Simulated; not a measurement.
# IrCo3N, PBE: a self-consistent calculation at fixed positions

Program: an electronic-structure code (development build), plane waves with its own PAW datasets. The cell is a known structure type with other elements put in, then strained and with its atoms displaced. It was generated, and needn't be a real material.

## Input

Lengths are in Å, energies in eV and positions fractional. Keys for the starting density, mixing and convergence are left out.

```yaml
crystal:
  lattice:
    - [3.766571, -0.017672, -0.028785]
    - [-0.017672, 3.886747, 0.035886]
    - [-0.028785, 0.035886, 3.707512]
  atoms:
    - { symbol: Ir, position: [0.956021, 0.992477, 0.990185] }
    - { symbol: Co, position: [0.9821, 0.508506, 0.445947] }
    - { symbol: Co, position: [0.487795, 0.032306, 0.448958] }
    - { symbol: Co, position: [0.475659, 0.462447, 0.981482] }
    - { symbol: "N", position: [0.508507, 0.48179, 0.478796] }
kpoints:
  mp_grid: { grid: [5, 5, 5], shift: [0.0, 0.0, 0.0] }
magnetization:
  spin_polarized: false
scf:
  occupations: { method: fermi_dirac }
  lower_state_search: "off"
hamiltonian:
  pseudopotentials: { kind: paw }
  xc: pbe
basis:
  ecutwfc: 420
```

## Result

- Free energy: -27696.3077 eV per cell, -5539.2615 eV per atom (its zero depends on the PAW datasets)
- Energy extrapolated to zero smearing: -27696.1485 eV per cell
- Valence electrons: 73
- k-points at the start of the run: 63
- Spin: not polarised

Electrons near each atom are the smooth valence density's integral over a sphere (radii in Å: Ir 1.40, Co 1.39, N 1.02). The spheres may overlap, only waves up to 11 Å⁻¹ are summed, and the values aren't ionic charges.

| Atom | Electrons |
|---|---|
| Ir 1 | 15.98 |
| Co 2 | 17.47 |
| Co 3 | 17.46 |
| Co 4 | 17.52 |
| N 5 | 5.28 |

Long-wave Fourier components of the smooth valence density, as its integral over the cell times exp(-iG·r), in electrons:

| h k l | d, Å | Re | Im |
|---|---|---|---|
| 0 1 0 | 3.886 | -5.54 | -5.25 |
| 1 0 0 | 3.766 | -6.03 | 1.87 |
| 0 0 1 | 3.707 | -4.29 | -7.14 |
| 1 -1 0 | 2.717 | 0.32 | -4.78 |
| 0 1 1 | 2.708 | 0.17 | -0.45 |
| 1 1 0 | 2.692 | -1.29 | 8.31 |
| 1 0 -1 | 2.662 | -0.42 | 0.68 |
| 0 1 -1 | 2.657 | 0.66 | -0.17 |
| 1 0 1 | 2.622 | -0.02 | -0.67 |
| 1 -1 -1 | 2.217 | 35.1 | -2.39 |
| 1 1 1 | 2.181 | 32.2 | 12.9 |
| 1 1 -1 | 2.176 | 32.9 | -2.66 |
| 1 -1 1 | 2.166 | 31.4 | 13.0 |
| 0 2 0 | 1.943 | 33.4 | 0.46 |

This state isn't known to be the ground state.
